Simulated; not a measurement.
# Rh4P2Zn3Se3, PBE: a self-consistent calculation at fixed positions

Program: an electronic-structure code (development build), plane waves with its own PAW datasets. The cell is a stack of two films. It was generated, and needn't be a real material.

## Input

Lengths are in Å, energies in eV and positions fractional. Keys for the starting density, mixing and convergence are left out.

```yaml
crystal:
  lattice:
    - [3.825851, 0.072638, 0.083826]
    - [1.850019, -3.345987, 0.052318]
    - [0.351782, -0.050421, 16.380825]
  atoms:
    - { symbol: Rh, position: [0.941841, 0.552622, 0.151261] }
    - { symbol: Rh, position: [0.320627, 0.861888, 0.337769] }
    - { symbol: Rh, position: [0.279499, 0.867708, 0.051964] }
    - { symbol: Rh, position: [0.639232, 0.231492, 0.254757] }
    - { symbol: P, position: [0.680853, 0.197252, 0.102323] }
    - { symbol: P, position: [0.960977, 0.548768, 0.300925] }
    - { symbol: Zn, position: [0.792409, 0.352016, 0.45384] }
    - { symbol: Zn, position: [0.121859, 0.65235, 0.638437] }
    - { symbol: Zn, position: [0.405494, 0.036725, 0.838471] }
    - { symbol: Se, position: [0.461123, 0.987921, 0.54682] }
    - { symbol: Se, position: [0.76479, 0.380663, 0.740736] }
    - { symbol: Se, position: [0.191703, 0.642772, 0.936294] }
kpoints:
  mp_grid: { grid: [5, 5, 2], shift: [0.5, 0.5, 0.0] }
magnetization:
  spin_polarized: false
scf:
  occupations: { method: fermi_dirac }
  lower_state_search: "off"
hamiltonian:
  pseudopotentials: { kind: paw }
  xc: pbe
basis:
  ecutwfc: 420
```

## Result

- Free energy: -53491.1931 eV per cell, -4457.5994 eV per atom (its zero depends on the PAW datasets)
- Energy extrapolated to zero smearing: -53491.1234 eV per cell
- Valence electrons: 162
- k-points at the start of the run: 26
- Spin: not polarised

Electrons near each atom are the smooth valence density's integral over a sphere (radii in Å: Rh 1.40, P 1.39, Zn 1.40, Se 1.40). The spheres may overlap, only waves up to 11 Å⁻¹ are summed, and the values aren't ionic charges.

| Atom | Electrons |
|---|---|
| Rh 1 | 16.66 |
| Rh 2 | 16.70 |
| Rh 3 | 16.70 |
| Rh 4 | 16.74 |
| P 5 | 5.45 |
| P 6 | 5.57 |
| Zn 7 | 11.09 |
| Zn 8 | 11.04 |
| Zn 9 | 11.05 |
| Se 10 | 15.04 |
| Se 11 | 14.97 |
| Se 12 | 15.24 |

Long-wave Fourier components of the smooth valence density, as its integral over the cell times exp(-iG·r), in electrons:

| h k l | d, Å | Re | Im |
|---|---|---|---|
| 0 0 1 | 16.369 | 4.44 | -15.2 |
| 0 0 2 | 8.184 | -7.24 | -5.20 |
| 0 0 3 | 5.456 | 2.13 | 4.12 |
| 0 0 4 | 4.092 | 2.60 | -12.6 |
| 1 0 0 | 3.382 | -7.22 | -11.0 |
| 0 1 0 | 3.380 | -1.61 | 8.54 |
| 1 0 1 | 3.335 | 16.3 | -17.0 |
| 0 1 1 | 3.315 | -6.54 | 10.4 |
| 0 1 -1 | 3.306 | -5.61 | 15.9 |
| 1 0 -1 | 3.289 | 3.96 | -16.0 |
| 1 1 0 | 3.274 | 8.04 | -14.4 |
| 0 0 5 | 3.274 | -14.6 | 7.35 |
| 1 1 1 | 3.236 | 1.42 | 4.70 |
| 1 1 -1 | 3.186 | 6.50 | 14.9 |

This state isn't known to be the ground state.
